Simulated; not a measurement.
# Li2Cu2O4, PBE with spin-orbit coupling: a self-consistent calculation at fixed positions

Program: an electronic-structure code (development build), plane waves with its own PAW datasets. The cell is a known structure type with other elements put in, at an estimated volume. It was generated, and needn't be a real material.

## Input

Lengths are in Å, energies in eV and positions fractional. Keys for the starting density, mixing and convergence are left out.

```yaml
crystal:
  lattice:
    - [1.32140518, 2.28873935, 0.0]
    - [-1.32140518, 2.28873935, 0.0]
    - [0.0, -3.05165247, 9.75541498]
  atoms:
    - { symbol: Li, position: [0.0, 0.0, 0.0] }
    - { symbol: Li, position: [0.0, 0.0, 0.5] }
    - { symbol: Cu, position: [0.5, 0.5, 0.25], spin: 1, spin_axis: [0.0, -0.29855, 0.95439] }
    - { symbol: Cu, position: [0.5, 0.5, 0.75], spin: -1, spin_axis: [0.0, -0.29855, 0.95439] }
    - { symbol: O, position: [0.228, 0.228, 0.342] }
    - { symbol: O, position: [0.228, 0.228, 0.842] }
    - { symbol: O, position: [0.772, 0.772, 0.158] }
    - { symbol: O, position: [0.772, 0.772, 0.658] }
kpoints:
  mp_grid: { grid: [8, 8, 2], shift: [0.0, 0.0, 0.0] }
magnetization:
  noncollinear: true
  spin_orbit: true
scf:
  occupations: { method: cold, width: 0.0204 }
hamiltonian:
  pseudopotentials: { kind: paw_fr }
  xc: pbe
basis:
  ecutwfc: 420
```

## Result

- Free energy: -15922.4104 eV per cell, -1990.3013 eV per atom (its zero depends on the PAW datasets)
- Energy extrapolated to zero smearing: -15922.4102 eV per cell
- Valence electrons: 68
- k-points at the start of the run: 42
- Spin: spinor wavefunctions
- Total spin moment of the cell: about (0.0, 0.0, 0.0) μB

Electrons near each atom are the smooth valence density's integral over a sphere (radii in Å: Li 1.40, Cu 1.40, O 0.95). The spheres may overlap, only waves up to 11 Å⁻¹ are summed, and the values aren't ionic charges. The spin moments are the program's own, under a smooth weight round each atom that overlaps its neighbours', so an atom can show some of a neighbour's spin and they needn't add up to the total.

| Atom | Electrons | Spin moment (x, y, z), μB |
|---|---|---|
| Li 1 | 3.18 | 0.00, 0.00, 0.00 |
| Li 2 | 3.18 | 0.00, 0.00, 0.00 |
| Cu 3 | 22.08 | 0.00, -0.16, 1.10 |
| Cu 4 | 22.08 | 0.00, 0.16, -1.10 |
| O 5 | 5.96 | 0.00, -0.08, 0.58 |
| O 6 | 5.96 | 0.00, 0.08, -0.58 |
| O 7 | 5.96 | 0.00, -0.08, 0.58 |
| O 8 | 5.96 | 0.00, 0.08, -0.58 |

Long-wave Fourier components of the smooth valence density, as its integral over the cell times exp(-iG·r), in electrons:

| h k l | d, Å | Re | Im |
|---|---|---|---|
| 0 0 2 | 4.878 | -37.6 | 0.00 |
| 0 0 4 | 2.439 | 18.7 | 0.00 |
| 0 1 0 | 2.261 | -19.6 | 0.00 |
| 1 0 0 | 2.261 | -19.6 | 0.00 |
| 1 1 -2 | 2.261 | -19.6 | 0.00 |
| 0 1 -2 | 2.184 | 14.1 | 0.00 |
| 1 0 -2 | 2.184 | 14.1 | 0.00 |
| 1 1 0 | 2.184 | 14.1 | 0.00 |
| 0 1 2 | 1.940 | 35.1 | 0.00 |
| 1 0 2 | 1.940 | 35.1 | 0.00 |
| 1 1 -4 | 1.940 | 35.1 | 0.00 |
| 0 1 -4 | 1.803 | -11.3 | 0.00 |
| 1 0 -4 | 1.803 | -11.3 | 0.00 |
| 1 1 2 | 1.803 | -11.3 | 0.00 |

This state isn't known to be the ground state.
